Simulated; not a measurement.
# DyAs, HSE06: a self-consistent calculation at fixed positions

Program: an electronic-structure code (development build), plane waves with its own PAW datasets. The cell is a known structure type with other elements put in, at an estimated volume. It was generated, and needn't be a real material.

## Input

Lengths are in Å, energies in eV and positions fractional. Keys for the starting density, mixing and convergence are left out.

```yaml
crystal:
  lattice:
    - [3.599658, 0.0, 0.0]
    - [0.0, 3.599658, 0.0]
    - [0.0, 0.0, 3.599658]
  atoms:
    - { symbol: Dy, position: [0.5, 0.5, 0.5] }
    - { symbol: As, position: [0.0, 0.0, 0.0] }
kpoints:
  mp_grid: { grid: [3, 3, 3], shift: [0, 0, 0] }
magnetization:
  spin_polarized: false
scf:
  occupations: { method: methfessel_paxton, width: 0.1728 }
hamiltonian:
  pseudopotentials: { kind: paw }
  xc: hse06
basis:
  ecutwfc: 420
```

## Result

The hybrid ran on the mesh above. Its free energy and density were then corrected to a 5×5×5 mesh, by adding the change that a PBE run showed between the two meshes.

- Free energy: -15459.8190 eV per cell, -7729.9095 eV per atom (its zero depends on the PAW datasets)
- Valence electrons: 35
- Spin: not polarised

Electrons near each atom are the smooth valence density's integral over a sphere (radii in Å: Dy 1.40, As 1.40). The spheres may overlap, only waves up to 11 Å⁻¹ are summed, and the values aren't ionic charges.

| Atom | Electrons |
|---|---|
| Dy 1 | 17.89 |
| As 2 | 14.13 |

Long-wave Fourier components of the smooth valence density, as its integral over the cell times exp(-iG·r), in electrons:

| h k l | d, Å | Re | Im |
|---|---|---|---|
| 0 0 1 | 3.600 | -2.90 | 0.00 |
| 0 1 0 | 3.600 | -2.90 | 0.00 |
| 1 0 0 | 3.600 | -2.90 | 0.00 |
| 0 1 1 | 2.545 | 20.1 | 0.00 |
| 0 1 -1 | 2.545 | 20.1 | 0.00 |
| 1 0 1 | 2.545 | 20.1 | 0.00 |
| 1 0 -1 | 2.545 | 20.1 | 0.00 |
| 1 1 0 | 2.545 | 20.1 | 0.00 |
| 1 -1 0 | 2.545 | 20.1 | 0.00 |
| 1 1 1 | 2.078 | -1.94 | 0.00 |
| 1 1 -1 | 2.078 | -1.94 | 0.00 |
| 1 -1 1 | 2.078 | -1.94 | 0.00 |
| 1 -1 -1 | 2.078 | -1.94 | 0.00 |
| 0 0 2 | 1.800 | 13.9 | 0.00 |

A later search on this cell and these settings reached a lower state, so the state above isn't the ground state.
